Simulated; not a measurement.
# Cu4Sb2, r2SCAN: a self-consistent calculation at fixed positions

Program: an electronic-structure code (development build), plane waves with its own PAW datasets. The cell matches entry 9008317 of the Crystallography Open Database, at 1.005 times its volume per atom.

## Input

Lengths are in Å, energies in eV and positions fractional. Keys for the starting density, mixing and convergence are left out.

```yaml
crystal:
  lattice:
    - [4.007797, 0.0, 0.0]
    - [0.0, 4.007797, 0.0]
    - [0.0, 0.0, 6.115281]
  atoms:
    - { symbol: Cu, position: [0.0, 0.0, 0.0] }
    - { symbol: Cu, position: [0.5, 0.5, 0.0] }
    - { symbol: Sb, position: [0.5, 0.0, 0.7] }
    - { symbol: Sb, position: [0.0, 0.5, 0.3] }
    - { symbol: Cu, position: [0.5, 0.0, 0.27] }
    - { symbol: Cu, position: [0.0, 0.5, 0.73] }
kpoints:
  mp_grid: { grid: [5, 5, 3], shift: [0.5, 0.5, 0.0] }
magnetization:
  spin_polarized: false
scf:
  occupations: { method: fermi_dirac }
  lower_state_search: "off"
hamiltonian:
  pseudopotentials: { kind: paw }
  xc: r2scan
basis:
  ecutwfc: 500
```

## Result

- Free energy: -39523.0167 eV per cell, -6587.1695 eV per atom (its zero depends on the PAW datasets)
- Energy extrapolated to zero smearing: -39522.9781 eV per cell
- Valence electrons: 106
- k-points at the start of the run: 12
- Spin: not polarised

Electrons near each atom are the smooth valence density's integral over a sphere (radii in Å: Cu 1.40, Sb 1.40). The spheres may overlap, only waves up to 11 Å⁻¹ are summed, and the values aren't ionic charges.

| Atom | Electrons |
|---|---|
| Cu 1 | 18.65 |
| Cu 2 | 18.65 |
| Sb 3 | 13.14 |
| Sb 4 | 13.14 |
| Cu 5 | 18.61 |
| Cu 6 | 18.61 |

Long-wave Fourier components of the smooth valence density, as its integral over the cell times exp(-iG·r), in electrons:

| h k l | d, Å | Re | Im |
|---|---|---|---|
| 0 0 1 | 6.115 | 22.9 | 0.00 |
| 0 1 1 | 3.352 | 0.00 | -12.0 |
| 0 1 -1 | 3.352 | 0.00 | 12.0 |
| 1 0 1 | 3.352 | 0.00 | 12.0 |
| 1 0 -1 | 3.352 | 0.00 | -12.0 |
| 0 0 2 | 3.058 | -13.6 | 0.00 |
| 1 1 0 | 2.834 | -16.9 | 0.00 |
| 1 -1 0 | 2.834 | -16.9 | 0.00 |
| 1 1 1 | 2.571 | 35.1 | 0.00 |
| 1 1 -1 | 2.571 | 35.1 | 0.00 |
| 1 -1 1 | 2.571 | 35.1 | 0.00 |
| 1 -1 -1 | 2.571 | 35.1 | 0.00 |
| 0 1 2 | 2.431 | 0.00 | -2.07 |
| 0 1 -2 | 2.431 | 0.00 | 2.07 |

This state isn't known to be the ground state.
